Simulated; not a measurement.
# B4Sr2, r2SCAN: a self-consistent calculation at fixed positions

Program: an electronic-structure code (development build), plane waves with its own PAW datasets. The cell is a known structure type with other elements put in, at an estimated volume. It was generated, and needn't be a real material.

## Input

Lengths are in Å, energies in eV and positions fractional. Keys for the starting density, mixing and convergence are left out.

```yaml
crystal:
  lattice:
    - [0.0, 4.007684, 0.0]
    - [4.007684, 0.0, 0.0]
    - [2.003842, 2.003842, -6.244511]
  atoms:
    - { symbol: B, position: [0.414, 0.414, 0.172] }
    - { symbol: B, position: [0.164, 0.664, 0.672] }
    - { symbol: B, position: [0.336, 0.836, 0.328] }
    - { symbol: B, position: [0.586, 0.586, 0.828] }
    - { symbol: Sr, position: [0.0, 0.0, 0.0] }
    - { symbol: Sr, position: [0.75, 0.25, 0.5] }
kpoints:
  mp_grid: { grid: [5, 5, 3], shift: [0.0, 0.0, 0.0] }
magnetization:
  spin_polarized: false
scf:
  occupations: { method: fermi_dirac }
  lower_state_search: "off"
hamiltonian:
  pseudopotentials: { kind: paw }
  xc: r2scan
basis:
  ecutwfc: 500
```

## Result

- Free energy: -7732.7306 eV per cell, -1288.7884 eV per atom (its zero depends on the PAW datasets)
- Energy extrapolated to zero smearing: -7732.6739 eV per cell
- Valence electrons: 32
- k-points at the start of the run: 24
- Spin: not polarised

Electrons near each atom are the smooth valence density's integral over a sphere (radii in Å: B 1.15, Sr 1.40). The spheres may overlap, only waves up to 11 Å⁻¹ are summed, and the values aren't ionic charges.

| Atom | Electrons |
|---|---|
| B 1 | 2.40 |
| B 2 | 2.40 |
| B 3 | 2.40 |
| B 4 | 2.40 |
| Sr 5 | 8.14 |
| Sr 6 | 8.14 |

Long-wave Fourier components of the smooth valence density, as its integral over the cell times exp(-iG·r), in electrons:

| h k l | d, Å | Re | Im |
|---|---|---|---|
| 0 1 0 | 3.816 | 2.76 | -2.76 |
| 0 1 1 | 3.816 | 2.76 | 2.76 |
| 1 0 0 | 3.816 | 2.76 | 2.76 |
| 1 0 1 | 3.816 | 2.76 | -2.76 |
| 0 0 2 | 3.122 | 6.50 | 0.00 |
| 0 1 2 | 2.887 | 4.56 | -4.56 |
| 0 1 -1 | 2.887 | 4.56 | 4.56 |
| 1 0 2 | 2.887 | 4.56 | 4.56 |
| 1 0 -1 | 2.887 | 4.56 | -4.56 |
| 1 1 0 | 2.581 | 9.50 | 0.00 |
| 1 1 2 | 2.581 | 9.50 | 0.00 |
| 1 -1 1 | 2.581 | 9.50 | 0.00 |
| 1 -1 -1 | 2.581 | 9.50 | 0.00 |
| 0 1 3 | 2.120 | 3.52 | 3.52 |

This state isn't known to be the ground state.
